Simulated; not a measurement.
# Cu2Te4Rh2, PBE: a self-consistent calculation at fixed positions

Program: an electronic-structure code (development build), plane waves with its own PAW datasets. The cell is a known structure type with other elements put in, at an estimated volume. It was generated, and needn't be a real material.

## Input

Lengths are in Å, energies in eV and positions fractional. Keys for the starting density, mixing and convergence are left out.

```yaml
crystal:
  lattice:
    - [0.0, 5.986858, 0.0]
    - [5.986858, 0.0, 0.0]
    - [2.993429, 2.993429, -5.947904]
  atoms:
    - { symbol: Cu, position: [0.0, 0.0, 0.0] }
    - { symbol: Cu, position: [0.75, 0.25, 0.5] }
    - { symbol: Te, position: [0.375, 0.375, 0.75] }
    - { symbol: Te, position: [0.625, 0.125, 0.25] }
    - { symbol: Te, position: [0.875, 0.875, 0.75] }
    - { symbol: Te, position: [0.125, 0.625, 0.25] }
    - { symbol: Rh, position: [0.5, 0.5, 0.0] }
    - { symbol: Rh, position: [0.25, 0.75, 0.5] }
kpoints:
  mp_grid: { grid: [4, 4, 3], shift: [0.0, 0.0, 0.0] }
magnetization:
  spin_polarized: false
scf:
  occupations: { method: cold, width: 0.0516 }
  lower_state_search: "off"
hamiltonian:
  pseudopotentials: { kind: paw }
  xc: pbe
basis:
  ecutwfc: 420
```

## Result

- Free energy: -53976.1533 eV per cell, -6747.0192 eV per atom (its zero depends on the PAW datasets)
- Energy extrapolated to zero smearing: -53976.1524 eV per cell
- Valence electrons: 136
- k-points at the start of the run: 17
- Spin: not polarised

Electrons near each atom are the smooth valence density's integral over a sphere (radii in Å: Cu 1.40, Te 1.40, Rh 1.40). The spheres may overlap, only waves up to 11 Å⁻¹ are summed, and the values aren't ionic charges.

| Atom | Electrons |
|---|---|
| Cu 1 | 18.56 |
| Cu 2 | 18.56 |
| Te 3 | 14.18 |
| Te 4 | 14.18 |
| Te 5 | 14.18 |
| Te 6 | 14.18 |
| Rh 7 | 16.29 |
| Rh 8 | 16.29 |

Long-wave Fourier components of the smooth valence density, as its integral over the cell times exp(-iG·r), in electrons:

| h k l | d, Å | Re | Im |
|---|---|---|---|
| 0 1 0 | 5.348 | 2.75 | -2.74 |
| 0 1 1 | 5.348 | 2.74 | 2.74 |
| 1 0 0 | 5.348 | 2.74 | 2.75 |
| 1 0 1 | 5.348 | 2.74 | -2.74 |
| 1 1 0 | 3.449 | 54.5 | 41.7 |
| 1 1 2 | 3.449 | 54.5 | -41.7 |
| 1 -1 1 | 3.449 | 54.5 | 41.7 |
| 1 -1 -1 | 3.449 | 54.5 | -41.7 |
| 0 1 2 | 3.306 | 3.65 | -3.65 |
| 0 1 -1 | 3.306 | 3.66 | 3.66 |
| 1 0 2 | 3.306 | 3.65 | 3.65 |
| 1 0 -1 | 3.306 | 3.66 | -3.66 |
| 0 2 1 | 2.993 | 13.1 | 0.00 |
| 2 0 1 | 2.993 | 13.1 | 0.00 |

This state isn't known to be the ground state.
